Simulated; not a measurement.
# Pr2O2I2, PBE: a self-consistent calculation at fixed positions

Program: an electronic-structure code (development build), plane waves with its own PAW datasets. The cell matches entry 1530611 of the Crystallography Open Database, at 1.018 times its volume per atom.

## Input

Lengths are in Å, energies in eV and positions fractional. Keys for the starting density, mixing and convergence are left out.

```yaml
crystal:
  lattice:
    - [4.110994, 0.0, 0.0]
    - [0.0, 4.110994, 0.0]
    - [0.0, 0.0, 9.218043]
  atoms:
    - { symbol: Pr, position: [0.0, 0.5, 0.131] }
    - { symbol: Pr, position: [0.5, 0.0, 0.869] }
    - { symbol: O, position: [0.0, 0.0, 0.0] }
    - { symbol: O, position: [0.5, 0.5, 0.0] }
    - { symbol: I, position: [0.0, 0.5, 0.672] }
    - { symbol: I, position: [0.5, 0.0, 0.328] }
kpoints:
  mp_grid: { grid: [5, 5, 2], shift: [0.0, 0.0, 0.0] }
magnetization:
  spin_polarized: true
  magnetic_field: -48.94
scf:
  occupations: { method: fermi_dirac }
hamiltonian:
  pseudopotentials: { kind: paw }
  xc: pbe
basis:
  ecutwfc: 420
```

## Result

- Free energy: -30040.9069 eV per cell, -5006.8178 eV per atom (its zero depends on the PAW datasets)
- Energy extrapolated to zero smearing: -30040.7539 eV per cell
- Valence electrons: 72
- k-points at the start of the run: 12
- Spin: collinear
- Total spin moment of the cell: about -4.0 μB

Electrons near each atom are the smooth valence density's integral over a sphere (radii in Å: Pr 1.40, O 0.95, I 1.40). The spheres may overlap, only waves up to 11 Å⁻¹ are summed, and the values aren't ionic charges. The spin moments are the program's own, from other spheres that don't overlap.

| Atom | Electrons | Spin moment, μB |
|---|---|---|
| Pr 1 | 10.42 | -1.91 |
| Pr 2 | 10.42 | -1.91 |
| O 3 | 5.67 | 0.05 |
| O 4 | 5.67 | 0.05 |
| I 5 | 15.13 | 0.02 |
| I 6 | 15.13 | 0.02 |

Long-wave Fourier components of the smooth valence density, as its integral over the cell times exp(-iG·r), in electrons:

| h k l | d, Å | Re | Im |
|---|---|---|---|
| 0 0 1 | 9.218 | 12.5 | 0.00 |
| 0 0 2 | 4.609 | -5.29 | 0.00 |
| 0 1 1 | 3.755 | 0.00 | -10.5 |
| 0 1 -1 | 3.755 | 0.00 | 10.5 |
| 1 0 1 | 3.755 | 0.00 | 10.5 |
| 1 0 -1 | 3.755 | 0.00 | -10.5 |
| 0 0 3 | 3.073 | 20.5 | 0.00 |
| 0 1 2 | 3.068 | 0.00 | 28.8 |
| 0 1 -2 | 3.068 | 0.00 | -28.8 |
| 1 0 2 | 3.068 | 0.00 | -28.8 |
| 1 0 -2 | 3.068 | 0.00 | 28.8 |
| 1 1 0 | 2.907 | -21.5 | 0.00 |
| 1 -1 0 | 2.907 | -21.5 | 0.00 |
| 1 1 1 | 2.772 | 10.6 | 0.00 |

This state isn't known to be the ground state. An open f shell has many self-consistent states, and a run often ends in a higher one.
